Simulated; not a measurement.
# Cd2Ca2Pb2, PBE: a self-consistent calculation at fixed positions

Program: an electronic-structure code (development build), plane waves with its own PAW datasets. The cell is a known structure type with other elements put in, then strained and with its atoms displaced. It was generated, and needn't be a real material.

## Input

Lengths are in Å, energies in eV and positions fractional. Keys for the starting density, mixing and convergence are left out.

```yaml
crystal:
  lattice:
    - [4.864775, -0.01994, -0.03917]
    - [-2.449656, 4.320924, 0.024017]
    - [-0.058783, 0.007681, 7.3228]
  atoms:
    - { symbol: Cd, position: [0.360062, 0.732123, 0.282432] }
    - { symbol: Cd, position: [0.666508, 0.296396, 0.767889] }
    - { symbol: Ca, position: [0.016945, 0.002211, 0.013322] }
    - { symbol: Ca, position: [0.994487, 0.013229, 0.513729] }
    - { symbol: Pb, position: [0.392592, 0.727727, 0.749398] }
    - { symbol: Pb, position: [0.710258, 0.330079, 0.23938] }
kpoints:
  mp_grid: { grid: [4, 4, 3], shift: [0.5, 0.5, 0.0] }
magnetization:
  spin_polarized: false
scf:
  occupations: { method: fermi_dirac }
  lower_state_search: "off"
hamiltonian:
  pseudopotentials: { kind: paw }
  xc: pbe
basis:
  ecutwfc: 420
```

## Result

- Free energy: -43956.2197 eV per cell, -7326.0366 eV per atom (its zero depends on the PAW datasets)
- Energy extrapolated to zero smearing: -43956.1889 eV per cell
- Valence electrons: 88
- k-points at the start of the run: 24
- Spin: not polarised

Electrons near each atom are the smooth valence density's integral over a sphere (radii in Å: Cd 1.40, Ca 1.40, Pb 1.40). The spheres may overlap, only waves up to 11 Å⁻¹ are summed, and the values aren't ionic charges.

| Atom | Electrons |
|---|---|
| Cd 1 | 18.88 |
| Cd 2 | 18.92 |
| Ca 3 | 8.47 |
| Ca 4 | 8.48 |
| Pb 5 | 12.28 |
| Pb 6 | 12.24 |

Long-wave Fourier components of the smooth valence density, as the integral over the cell of the density times exp(-iG·r), in electrons:

| h k l | d, Å | Re | Im |
|---|---|---|---|
| 0 0 1 | 7.322 | -0.89 | 0.31 |
| 0 1 0 | 4.311 | 1.49 | 1.06 |
| 1 -1 0 | 4.251 | -20.6 | 1.84 |
| 1 0 0 | 4.222 | -14.5 | 4.49 |
| 0 1 1 | 3.718 | 11.9 | -4.36 |
| 0 1 -1 | 3.712 | -12.7 | -5.28 |
| 1 -1 -1 | 3.701 | -6.97 | -7.27 |
| 1 0 -1 | 3.678 | 11.1 | 6.41 |
| 0 0 2 | 3.661 | -33.7 | 5.89 |
| 1 -1 1 | 3.653 | 8.09 | -3.31 |
| 1 0 1 | 3.637 | -9.15 | 0.66 |
| 1 -1 -2 | 2.795 | 37.6 | 6.03 |
| 0 1 2 | 2.793 | 16.3 | -3.76 |
| 0 1 -2 | 2.788 | 22.5 | 1.63 |

This state isn't known to be the ground state.
